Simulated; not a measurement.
# Lu7Au6Ge3, r2SCAN: a self-consistent calculation at fixed positions

Program: an electronic-structure code (development build), plane waves with its own PAW datasets. The system is an isolated atom, molecule or cluster in a periodic box.

## Input

Lengths are in Å, energies in eV and positions fractional. Keys for the starting density, mixing and convergence are left out.

```yaml
crystal:
  lattice:
    - [13.809079, 0.0, 0.0]
    - [0.0, 15.120722, 0.0]
    - [0.0, 0.0, 16.034162]
  atoms:
    - { symbol: Lu, position: [0.501333621, 0.4722305, 0.49169814] }
    - { symbol: Au, position: [0.498351282, 0.64404695, 0.560440954] }
    - { symbol: Au, position: [0.494622768, 0.522399167, 0.324312656] }
    - { symbol: Au, position: [0.300304531, 0.441926992, 0.508197896] }
    - { symbol: Lu, position: [0.697137452, 0.554422795, 0.309850547] }
    - { symbol: Lu, position: [0.300310898, 0.394047077, 0.677697737] }
    - { symbol: Lu, position: [0.301688528, 0.274249242, 0.439700865] }
    - { symbol: Lu, position: [0.49892483, 0.593323258, 0.727172773] }
    - { symbol: Lu, position: [0.699701444, 0.67636354, 0.543884349] }
    - { symbol: Au, position: [0.300685787, 0.320424686, 0.272225828] }
    - { symbol: Lu, position: [0.497945, 0.353756968, 0.258625717] }
    - { symbol: Ge, position: [0.435617854, 0.31567408, 0.565457039] }
    - { symbol: Ge, position: [0.631320169, 0.397733513, 0.381540869] }
    - { symbol: Au, position: [0.69314188, 0.725750758, 0.374431592] }
    - { symbol: Ge, position: [0.636583513, 0.518714329, 0.61512261] }
    - { symbol: Au, position: [0.300298556, 0.562563372, 0.741374283] }
kpoints:
  mp_grid: { grid: [1, 1, 1], shift: [0.0, 0.0, 0.0] }
magnetization:
  spin_polarized: false
scf:
  occupations: { method: fermi_dirac }
  lower_state_search: "off"
hamiltonian:
  pseudopotentials: { kind: paw }
  xc: r2scan
total_charge: -1
basis:
  ecutwfc: 500
```

## Result

- Free energy: -195082.1282 eV per cell, -12192.6330 eV per atom (its zero depends on the PAW datasets)
- Energy extrapolated to zero smearing: -195081.8238 eV per cell
- Valence electrons: 332
- k-points at the start of the run: 1
- Spin: not polarised

Electrons near each atom are the smooth valence density's integral over a sphere (radii in Å: Lu 1.40, Au 1.40, Ge 1.40). The spheres may overlap, only waves up to 11 Å⁻¹ are summed, and the values aren't ionic charges.

| Atom | Electrons |
|---|---|
| Lu 1 | 22.94 |
| Au 2 | 17.86 |
| Au 3 | 17.87 |
| Au 4 | 17.87 |
| Lu 5 | 22.72 |
| Lu 6 | 22.72 |
| Lu 7 | 22.74 |
| Lu 8 | 22.72 |
| Lu 9 | 22.72 |
| Au 10 | 17.83 |
| Lu 11 | 22.75 |
| Ge 12 | 12.86 |
| Ge 13 | 12.91 |
| Au 14 | 17.82 |
| Ge 15 | 12.86 |
| Au 16 | 17.83 |

Long-wave Fourier components of the smooth valence density, as its integral over the cell times exp(-iG·r), in electrons:

| h k l | d, Å | Re | Im |
|---|---|---|---|
| 0 0 1 | 16.034 | -190 | -21.3 |
| 0 1 0 | 15.121 | -222 | -19.3 |
| 1 0 0 | 13.809 | -196 | -21.6 |
| 0 1 1 | 11.001 | 79.6 | 4.44 |
| 0 1 -1 | 11.001 | 162 | 6.92 |
| 1 0 1 | 10.463 | 152 | 11.6 |
| 1 0 -1 | 10.463 | 69.1 | -12.3 |
| 1 1 0 | 10.197 | 43.9 | 22.2 |
| 1 -1 0 | 10.197 | 236 | 1.43 |
| 1 1 1 | 8.604 | -14.6 | 19.4 |
| 1 1 -1 | 8.604 | -2.56 | -21.0 |
| 1 -1 1 | 8.604 | -222 | -23.9 |
| 1 -1 -1 | 8.604 | -69.2 | 31.9 |
| 0 0 2 | 8.017 | -19.9 | 10.8 |

This state isn't known to be the ground state.
